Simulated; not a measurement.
# P, a composed functional: a self-consistent calculation at fixed positions

Program: an electronic-structure code (development build), plane waves with its own PAW datasets. The system is an isolated atom, molecule or cluster in a periodic box.

## Input

Lengths are in Å, energies in eV and positions fractional. Keys for the starting density, mixing and convergence are left out.

```yaml
crystal:
  lattice:
    - [8.208455, 0.0, 0.0]
    - [0.0, 8.208455, 0.0]
    - [0.0, 0.0, 8.208455]
  atoms:
    - { symbol: P, position: [0.5, 0.5, 0.5], spin: 3.0 }
kpoints:
  mp_grid: { grid: [1, 1, 1], shift: [0.0, 0.0, 0.0] }
magnetization:
  spin_polarized: true
scf:
  occupations: { method: fermi_dirac }
hamiltonian:
  pseudopotentials: { kind: paw }
  xc: { exchange: { rpw86: 0.84, slater: 0.16 }, correlation: vwn5 }
basis:
  ecutwfc: 420
```

## Result

- Free energy: -772.1137 eV per cell, -772.1137 eV per atom (its zero depends on the PAW datasets)
- Energy extrapolated to zero smearing: -772.1136 eV per cell
- Valence electrons: 5
- k-points at the start of the run: 1
- Spin: collinear
- Total spin moment of the cell: about 3.0 μB

Electrons near each atom are the smooth valence density's integral over a sphere (radii in Å: P 1.39). The spheres may overlap, only waves up to 11 Å⁻¹ are summed, and the values aren't ionic charges. The spin moments are the program's own, from other spheres that don't overlap.

| Atom | Electrons | Spin moment, μB |
|---|---|---|
| P 1 | 3.73 | 3.00 |

Long-wave Fourier components of the smooth valence density, as its integral over the cell times exp(-iG·r), in electrons:

| h k l | d, Å | Re | Im |
|---|---|---|---|
| 0 0 1 | 8.209 | -4.30 | 0.00 |
| 0 1 0 | 8.209 | -4.30 | 0.00 |
| 1 0 0 | 8.209 | -4.30 | 0.00 |
| 0 1 1 | 5.804 | 3.71 | 0.00 |
| 0 1 -1 | 5.804 | 3.71 | 0.00 |
| 1 0 1 | 5.804 | 3.71 | 0.00 |
| 1 0 -1 | 5.804 | 3.71 | 0.00 |
| 1 1 0 | 5.804 | 3.71 | 0.00 |
| 1 -1 0 | 5.804 | 3.71 | 0.00 |
| 1 1 1 | 4.739 | -3.21 | 0.00 |
| 1 1 -1 | 4.739 | -3.21 | 0.00 |
| 1 -1 1 | 4.739 | -3.21 | 0.00 |
| 1 -1 -1 | 4.739 | -3.21 | 0.00 |
| 0 0 2 | 4.104 | 2.77 | 0.00 |

This state isn't known to be the ground state.
